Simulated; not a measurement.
# NbLi3Zn2Sn2Se8, PBE: a self-consistent calculation at fixed positions

Program: an electronic-structure code (development build), plane waves with its own PAW datasets. The cell is a crystal's, with a point defect. It was generated, and needn't be a real material.

## Input

Lengths are in Å, energies in eV and positions fractional. Keys for the starting density, mixing and convergence are left out.

```yaml
crystal:
  lattice:
    - [6.863615, 0.029167, 0.023698]
    - [0.030675, 7.173538, 0.047172]
    - [0.022053, 0.055817, 8.464895]
  atoms:
    - { symbol: Nb, position: [0.365313, 0.173165, 0.382036] }
    - { symbol: Li, position: [0.861682, 0.828852, 0.844588] }
    - { symbol: Li, position: [0.384553, 0.686306, 0.091429] }
    - { symbol: Li, position: [0.877432, 0.321718, 0.583426] }
    - { symbol: Zn, position: [0.378633, 0.683714, 0.622929] }
    - { symbol: Zn, position: [0.868718, 0.328373, 0.093734] }
    - { symbol: Sn, position: [0.881708, 0.815756, 0.361251] }
    - { symbol: Sn, position: [0.375929, 0.165343, 0.857691] }
    - { symbol: Se, position: [0.500006, 0.810963, 0.342191] }
    - { symbol: Se, position: [0.979922, 0.184963, 0.851258] }
    - { symbol: Se, position: [0.494189, 0.338849, 0.614965] }
    - { symbol: Se, position: [0.996892, 0.650971, 0.103004] }
    - { symbol: Se, position: [0.499282, 0.853474, 0.869023] }
    - { symbol: Se, position: [0.990127, 0.16799, 0.363357] }
    - { symbol: Se, position: [0.999346, 0.66935, 0.618382] }
    - { symbol: Se, position: [0.507028, 0.327985, 0.11686] }
kpoints:
  mp_grid: { grid: [3, 3, 2], shift: [0.5, 0.0, 0.5] }
magnetization:
  spin_polarized: false
scf:
  occupations: { method: fermi_dirac }
  lower_state_search: "off"
hamiltonian:
  pseudopotentials: { kind: paw }
  xc: pbe
basis:
  ecutwfc: 420
```

## Result

- Free energy: -67614.1338 eV per cell, -4225.8834 eV per atom (its zero depends on the PAW datasets)
- Energy extrapolated to zero smearing: -67614.0155 eV per cell
- Valence electrons: 202
- k-points at the start of the run: 9
- Spin: not polarised

Electrons near each atom are the smooth valence density's integral over a sphere (radii in Å: Nb 1.40, Li 1.40, Zn 1.40, Sn 1.40, Se 1.40). The spheres may overlap, only waves up to 11 Å⁻¹ are summed, and the values aren't ionic charges.

| Atom | Electrons |
|---|---|
| Nb 1 | 11.19 |
| Li 2 | 2.77 |
| Li 3 | 2.83 |
| Li 4 | 2.86 |
| Zn 5 | 11.05 |
| Zn 6 | 11.22 |
| Sn 7 | 12.30 |
| Sn 8 | 12.38 |
| Se 9 | 15.03 |
| Se 10 | 15.03 |
| Se 11 | 15.18 |
| Se 12 | 15.03 |
| Se 13 | 15.19 |
| Se 14 | 15.12 |
| Se 15 | 15.07 |
| Se 16 | 15.06 |

Long-wave Fourier components of the smooth valence density, as its integral over the cell times exp(-iG·r), in electrons:

| h k l | d, Å | Re | Im |
|---|---|---|---|
| 0 0 1 | 8.464 | -4.13 | -3.85 |
| 0 1 0 | 7.173 | 2.91 | -8.18 |
| 1 0 0 | 6.863 | -5.95 | -2.99 |
| 0 1 1 | 5.508 | -2.09 | -15.7 |
| 0 1 -1 | 5.437 | -2.47 | -14.7 |
| 1 0 1 | 5.347 | 15.1 | -3.89 |
| 1 0 -1 | 5.316 | -11.1 | 17.8 |
| 1 1 0 | 4.980 | -9.08 | 0.73 |
| 1 -1 0 | 4.938 | -2.23 | -7.44 |
| 1 1 1 | 4.318 | -5.50 | -6.91 |
| 1 -1 -1 | 4.274 | -13.5 | 3.64 |
| 1 1 -1 | 4.267 | -5.76 | -11.7 |
| 1 -1 1 | 4.256 | -20.1 | -6.80 |
| 0 0 2 | 4.232 | -2.31 | 7.26 |

This state isn't known to be the ground state.
